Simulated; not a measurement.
# Ba4Cr8O8, PBE +U: a self-consistent calculation at fixed positions

Program: an electronic-structure code (development build), plane waves with its own PAW datasets. The cell is a known structure type with other elements put in, at an estimated volume. It was generated, and needn't be a real material.

## Input

Lengths are in Å, energies in eV and positions fractional. Keys for the starting density, mixing and convergence are left out.

```yaml
crystal:
  lattice:
    - [5.65000086, 5.65000086, 0.0]
    - [8.47500179, 2.82500093, -4.96868322]
    - [2.82500093, 8.47500179, -4.96868322]
  atoms:
    - { symbol: Ba, position: [0.125, 0.0, 0.75] }
    - { symbol: Ba, position: [0.625, 0.5, 0.25] }
    - { symbol: Ba, position: [0.375, 0.5, 0.75] }
    - { symbol: Ba, position: [0.875, 0.0, 0.25] }
    - { symbol: Cr, position: [0.0, 0.5, 0.5] }
    - { symbol: Cr, position: [0.5, 0.0, 0.0] }
    - { symbol: Cr, position: [0.0, 0.0, 0.5] }
    - { symbol: Cr, position: [0.5, 0.5, 0.0] }
    - { symbol: Cr, position: [0.25, 0.25, 0.75] }
    - { symbol: Cr, position: [0.75, 0.75, 0.25] }
    - { symbol: Cr, position: [0.25, 0.25, 0.25] }
    - { symbol: Cr, position: [0.75, 0.75, 0.75] }
    - { symbol: O, position: [0.395, 0.74, 0.99] }
    - { symbol: O, position: [0.895, 0.24, 0.49] }
    - { symbol: O, position: [0.145, 0.24, 0.99] }
    - { symbol: O, position: [0.645, 0.74, 0.49] }
    - { symbol: O, position: [0.105, 0.76, 0.51] }
    - { symbol: O, position: [0.605, 0.26, 0.01] }
    - { symbol: O, position: [0.355, 0.26, 0.51] }
    - { symbol: O, position: [0.855, 0.76, 0.01] }
kpoints:
  mp_grid: { grid: [4, 3, 3], shift: [0.5, 0.5, 0.5] }
magnetization:
  spin_polarized: true
scf:
  occupations: { method: fermi_dirac }
hamiltonian:
  pseudopotentials: { kind: paw }
  xc: pbe
  hubbard:
    projectors: all-electron-ortho-atomic
    sites: [{ species: Cr, l: d, u: 5.68, j: 0.58 }]
basis:
  ecutwfc: 420
```

## Result

- Free energy: -55346.6419 eV per cell, -2767.3321 eV per atom (its zero depends on the PAW datasets)
- Energy extrapolated to zero smearing: -55346.6183 eV per cell
- Valence electrons: 200
- k-points at the start of the run: 18 (the crystal's symmetry wasn't imposed)
- Spin: collinear
- Total spin moment of the cell: about 0.0 μB

Electrons near each atom are the smooth valence density's integral over a sphere (radii in Å: Ba 1.40, Cr 1.40, O 0.95). The spheres may overlap, only waves up to 11 Å⁻¹ are summed, and the values aren't ionic charges. The spin moments are the program's own, from other spheres that don't overlap.

| Atom | Electrons | Spin moment, μB |
|---|---|---|
| Ba 1 | 7.47 | 0.00 |
| Ba 2 | 7.47 | 0.00 |
| Ba 3 | 7.47 | 0.00 |
| Ba 4 | 7.47 | 0.00 |
| Cr 5 | 14.00 | -2.83 |
| Cr 6 | 14.00 | -2.83 |
| Cr 7 | 14.00 | 2.83 |
| Cr 8 | 14.00 | 2.83 |
| Cr 9 | 14.00 | -2.83 |
| Cr 10 | 14.00 | -2.83 |
| Cr 11 | 14.00 | 2.83 |
| Cr 12 | 14.00 | 2.83 |
| O 13 | 5.84 | -0.04 |
| O 14 | 5.84 | -0.04 |
| O 15 | 5.84 | 0.04 |
| O 16 | 5.84 | 0.04 |
| O 17 | 5.84 | -0.04 |
| O 18 | 5.84 | -0.04 |
| O 19 | 5.84 | 0.04 |
| O 20 | 5.84 | 0.04 |

Long-wave Fourier components of the smooth valence density, as its integral over the cell times exp(-iG·r), in electrons:

| h k l | d, Å | Re | Im |
|---|---|---|---|
| 1 1 2 | 4.912 | 31.1 | 0.00 |
| 1 2 1 | 4.912 | -31.1 | 0.00 |
| 1 0 1 | 4.912 | -31.1 | 0.00 |
| 1 1 0 | 4.912 | -31.1 | 0.00 |
| 2 3 3 | 3.114 | 22.0 | 0.00 |
| 0 2 0 | 3.114 | -22.0 | 0.00 |
| 0 0 2 | 3.114 | 22.0 | 0.00 |
| 2 1 1 | 3.114 | -22.0 | 0.00 |
| 1 3 2 | 2.858 | -49.7 | 0.00 |
| 1 2 3 | 2.858 | -49.7 | 0.00 |
| 1 0 -1 | 2.858 | -49.7 | 0.00 |
| 1 -1 0 | 2.858 | 49.7 | 0.00 |
| 2 1 3 | 2.825 | -47.6 | 0.00 |
| 2 3 1 | 2.825 | 47.6 | 0.00 |

This state isn't known to be the ground state.
